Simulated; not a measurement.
# AgF11IrHf2, a composed functional: a self-consistent calculation at fixed positions

Program: an electronic-structure code (development build), plane waves with its own PAW datasets. The cell is a known structure type with other elements put in, then strained and with its atoms displaced. It was generated, and needn't be a real material.

## Input

Lengths are in Å, energies in eV and positions fractional. Keys for the starting density, mixing and convergence are left out.

```yaml
crystal:
  lattice:
    - [4.787088, 3.560587, -0.018164]
    - [4.854003, -3.650091, -0.02836]
    - [3.526676, -0.042665, -7.216942]
  atoms:
    - { symbol: Ag, position: [0.958238, 0.052467, 0.982382] }
    - { symbol: F, position: [0.228218, 0.821051, 0.682165] }
    - { symbol: F, position: [0.217664, 0.749366, 0.28041] }
    - { symbol: F, position: [0.706959, 0.207443, 0.339039] }
    - { symbol: F, position: [0.817735, 0.229019, 0.703185] }
    - { symbol: Ir, position: [0.984482, 0.004806, 0.494052] }
    - { symbol: F, position: [0.280824, 0.261442, 0.89827] }
    - { symbol: F, position: [0.674174, 0.726932, 0.115378] }
    - { symbol: F, position: [0.352929, 0.650626, 0.987998] }
    - { symbol: F, position: [0.630091, 0.316592, 0.013263] }
    - { symbol: Hf, position: [0.498227, 0.49672, 0.748777] }
    - { symbol: Hf, position: [0.499683, 0.452757, 0.254636] }
    - { symbol: F, position: [0.281737, 0.234932, 0.367244] }
    - { symbol: F, position: [0.754692, 0.692237, 0.666597] }
    - { symbol: F, position: [0.473182, 0.536524, 0.493933] }
kpoints:
  mp_grid: { grid: [4, 3, 3], shift: [0.5, 0.5, 0.5] }
magnetization:
  spin_polarized: false
scf:
  occupations: { method: methfessel_paxton, width: 0.2788 }
  lower_state_search: "off"
hamiltonian:
  pseudopotentials: { kind: paw }
  xc: { exchange: r2scan, correlation: pbe }
basis:
  ecutwfc: 500
```

## Result

- Free energy: -59928.2255 eV per cell, -3995.2150 eV per atom (its zero depends on the PAW datasets)
- Energy extrapolated to zero smearing: -59928.2041 eV per cell
- Valence electrons: 165
- k-points at the start of the run: 18
- Spin: not polarised

Electrons near each atom are the smooth valence density's integral over a sphere (radii in Å: Ag 1.40, F 0.96, Ir 1.40, Hf 1.40). The spheres may overlap, only waves up to 11 Å⁻¹ are summed, and the values aren't ionic charges.

| Atom | Electrons |
|---|---|
| Ag 1 | 17.81 |
| F 2 | 6.71 |
| F 3 | 6.73 |
| F 4 | 6.95 |
| F 5 | 6.73 |
| Ir 6 | 15.23 |
| F 7 | 6.77 |
| F 8 | 6.77 |
| F 9 | 6.75 |
| F 10 | 6.80 |
| Hf 11 | 24.05 |
| Hf 12 | 24.93 |
| F 13 | 6.83 |
| F 14 | 6.77 |
| F 15 | 6.83 |

Long-wave Fourier components of the smooth valence density, as its integral over the cell times exp(-iG·r), in electrons:

| h k l | d, Å | Re | Im |
|---|---|---|---|
| 0 0 1 | 7.200 | 1.27 | 1.66 |
| 0 1 0 | 5.578 | -24.4 | -12.5 |
| 1 0 0 | 5.494 | -31.6 | 2.57 |
| 0 1 1 | 5.194 | -6.52 | -3.98 |
| 1 0 1 | 5.112 | -5.28 | 10.1 |
| 1 1 1 | 4.748 | 10.2 | 0.45 |
| 1 1 0 | 4.321 | 86.7 | 5.37 |
| 0 1 -1 | 3.899 | 5.49 | -4.13 |
| 1 0 -1 | 3.876 | 1.06 | -4.70 |
| 1 1 2 | 3.683 | -22.4 | -1.04 |
| 1 -1 0 | 3.605 | 62.7 | 2.05 |
| 0 0 2 | 3.600 | -13.3 | 5.46 |
| 0 1 2 | 3.523 | 72.6 | 1.30 |
| 1 0 2 | 3.492 | 62.8 | 2.37 |

This state isn't known to be the ground state.
